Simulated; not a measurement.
# Sn4O8, r2SCAN: a self-consistent calculation at fixed positions

Program: an electronic-structure code (development build), plane waves with its own PAW datasets. The cell is a known structure type with other elements put in, at an estimated volume, with no exact symmetry. It was generated, and needn't be a real material.

## Input

Lengths are in Å, energies in eV and positions fractional. Keys for the starting density, mixing and convergence are left out.

```yaml
crystal:
  lattice:
    - [4.75967746, 0.06831103, 0.1441887]
    - [0.06831103, 4.73609966, 0.18594905]
    - [0.1939452, 0.25011569, 6.4843304]
  atoms:
    - { symbol: Sn, position: [0.00077, 0.016757, 0.999097] }
    - { symbol: Sn, position: [0.010725, 0.988401, 0.50855] }
    - { symbol: Sn, position: [0.516484, 0.51445, 0.269184] }
    - { symbol: Sn, position: [0.505296, 0.50704, 0.745711] }
    - { symbol: O, position: [0.306507, 0.318662, 0.974623] }
    - { symbol: O, position: [0.315437, 0.29739, 0.494213] }
    - { symbol: O, position: [0.234242, 0.808655, 0.256334] }
    - { symbol: O, position: [0.201275, 0.817606, 0.760917] }
    - { symbol: O, position: [0.738701, 0.701997, 0.990135] }
    - { symbol: O, position: [0.697019, 0.690512, 0.482225] }
    - { symbol: O, position: [0.825962, 0.200948, 0.249765] }
    - { symbol: O, position: [0.802958, 0.184558, 0.73612] }
kpoints:
  mp_grid: { grid: [4, 4, 3], shift: [0.5, 0.0, 0.5] }
magnetization:
  spin_polarized: false
scf:
  occupations: { method: fermi_dirac }
  lower_state_search: "off"
hamiltonian:
  pseudopotentials: { kind: paw }
  xc: r2scan
basis:
  ecutwfc: 500
```

## Result

- Free energy: -28703.0212 eV per cell, -2391.9184 eV per atom (its zero depends on the PAW datasets)
- Energy extrapolated to zero smearing: -28703.0212 eV per cell
- Valence electrons: 104
- k-points at the start of the run: 24
- Spin: not polarised

Electrons near each atom are the smooth valence density's integral over a sphere (radii in Å: Sn 1.40, O 0.95). The spheres may overlap, only waves up to 11 Å⁻¹ are summed, and the values aren't ionic charges.

| Atom | Electrons |
|---|---|
| Sn 1 | 12.64 |
| Sn 2 | 12.60 |
| Sn 3 | 12.91 |
| Sn 4 | 12.72 |
| O 5 | 5.80 |
| O 6 | 5.81 |
| O 7 | 5.81 |
| O 8 | 5.84 |
| O 9 | 5.74 |
| O 10 | 5.86 |
| O 11 | 5.79 |
| O 12 | 5.83 |

Long-wave Fourier components of the smooth valence density, as its integral over the cell times exp(-iG·r), in electrons:

| h k l | d, Å | Re | Im |
|---|---|---|---|
| 0 0 1 | 6.461 | -2.06 | 1.17 |
| 1 0 0 | 4.752 | 0.24 | 0.48 |
| 0 1 0 | 4.724 | 0.51 | 1.02 |
| 0 1 1 | 3.961 | 2.16 | 0.27 |
| 1 0 1 | 3.940 | 4.04 | 0.94 |
| 1 0 -1 | 3.725 | 1.94 | -0.59 |
| 0 1 -1 | 3.682 | -0.15 | -1.81 |
| 1 1 0 | 3.394 | 38.5 | -3.88 |
| 1 -1 0 | 3.309 | 38.5 | -0.53 |
| 0 0 2 | 3.231 | -0.08 | 4.45 |
| 1 1 1 | 3.132 | -5.52 | 1.38 |
| 1 -1 -1 | 2.961 | -2.01 | 0.14 |
| 1 -1 1 | 2.930 | -0.08 | 2.93 |
| 1 1 -1 | 2.891 | 1.29 | 0.23 |

This state isn't known to be the ground state.
